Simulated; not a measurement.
# Ba2Ti2O6, r2SCAN: a self-consistent calculation at fixed positions

Program: an electronic-structure code (development build), plane waves with its own PAW datasets. The cell matches entry 9014492 of the Crystallography Open Database, at 0.977 times its volume per atom.

## Input

Lengths are in Å, energies in eV and positions fractional. Keys for the starting density, mixing and convergence are left out.

```yaml
crystal:
  lattice:
    - [-7.90516803, 0.0, 0.0]
    - [0.0, -2.81572487, 2.82569862]
    - [0.0, 2.81572487, 2.82569862]
  atoms:
    - { symbol: Ba, position: [0.0, 0.0, 0.0] }
    - { symbol: Ba, position: [0.5, 0.0, 0.0] }
    - { symbol: Ti, position: [0.25, 0.517, 0.517] }
    - { symbol: Ti, position: [0.75, 0.517, 0.517] }
    - { symbol: O, position: [0.0, 0.489, 0.489] }
    - { symbol: O, position: [0.5, 0.489, 0.489] }
    - { symbol: O, position: [0.25, 0.99233, 0.50453] }
    - { symbol: O, position: [0.75, 0.99233, 0.50453] }
    - { symbol: O, position: [0.25, 0.50453, 0.99233] }
    - { symbol: O, position: [0.75, 0.50453, 0.99233] }
kpoints:
  mp_grid: { grid: [3, 5, 5], shift: [0.5, 0.5, 0.5] }
magnetization:
  spin_polarized: true
scf:
  occupations: { method: fermi_dirac, width: 0.0235 }
hamiltonian:
  pseudopotentials: { kind: paw }
  xc: r2scan
basis:
  ecutwfc: 500
```

## Result

- Free energy: -20367.5793 eV per cell, -2036.7579 eV per atom (its zero depends on the PAW datasets)
- Energy extrapolated to zero smearing: -20367.5793 eV per cell
- Valence electrons: 80
- k-points at the start of the run: 18
- Spin: collinear, with every site's spin moment under 0.01 μB

Electrons near each atom are the smooth valence density's integral over a sphere (radii in Å: Ba 1.40, Ti 1.40, O 0.95). The spheres may overlap, only waves up to 11 Å⁻¹ are summed, and the values aren't ionic charges.

| Atom | Electrons |
|---|---|
| Ba 1 | 7.45 |
| Ba 2 | 7.45 |
| Ti 3 | 11.83 |
| Ti 4 | 11.83 |
| O 5 | 5.76 |
| O 6 | 5.76 |
| O 7 | 5.76 |
| O 8 | 5.76 |
| O 9 | 5.76 |
| O 10 | 5.76 |

Long-wave Fourier components of the smooth valence density, as its integral over the cell times exp(-iG·r), in electrons:

| h k l | d, Å | Re | Im |
|---|---|---|---|
| 0 0 1 | 3.989 | -16.9 | 1.94 |
| 0 1 0 | 3.989 | -16.9 | 1.94 |
| 2 0 0 | 3.953 | -17.0 | 0.00 |
| 0 1 1 | 2.826 | 10.5 | -2.10 |
| 0 1 -1 | 2.816 | 10.9 | 0.00 |
| 2 0 1 | 2.808 | 10.8 | -2.75 |
| 2 0 -1 | 2.808 | 10.8 | 2.75 |
| 2 1 0 | 2.808 | 10.8 | -2.75 |
| 2 -1 0 | 2.808 | 10.8 | 2.75 |
| 2 1 1 | 2.299 | 14.3 | 3.74 |
| 2 -1 -1 | 2.299 | 14.3 | -3.74 |
| 2 1 -1 | 2.293 | 14.0 | 0.00 |
| 2 -1 1 | 2.293 | 14.0 | 0.00 |
| 0 0 2 | 1.994 | 29.3 | -0.89 |

This state isn't known to be the ground state.
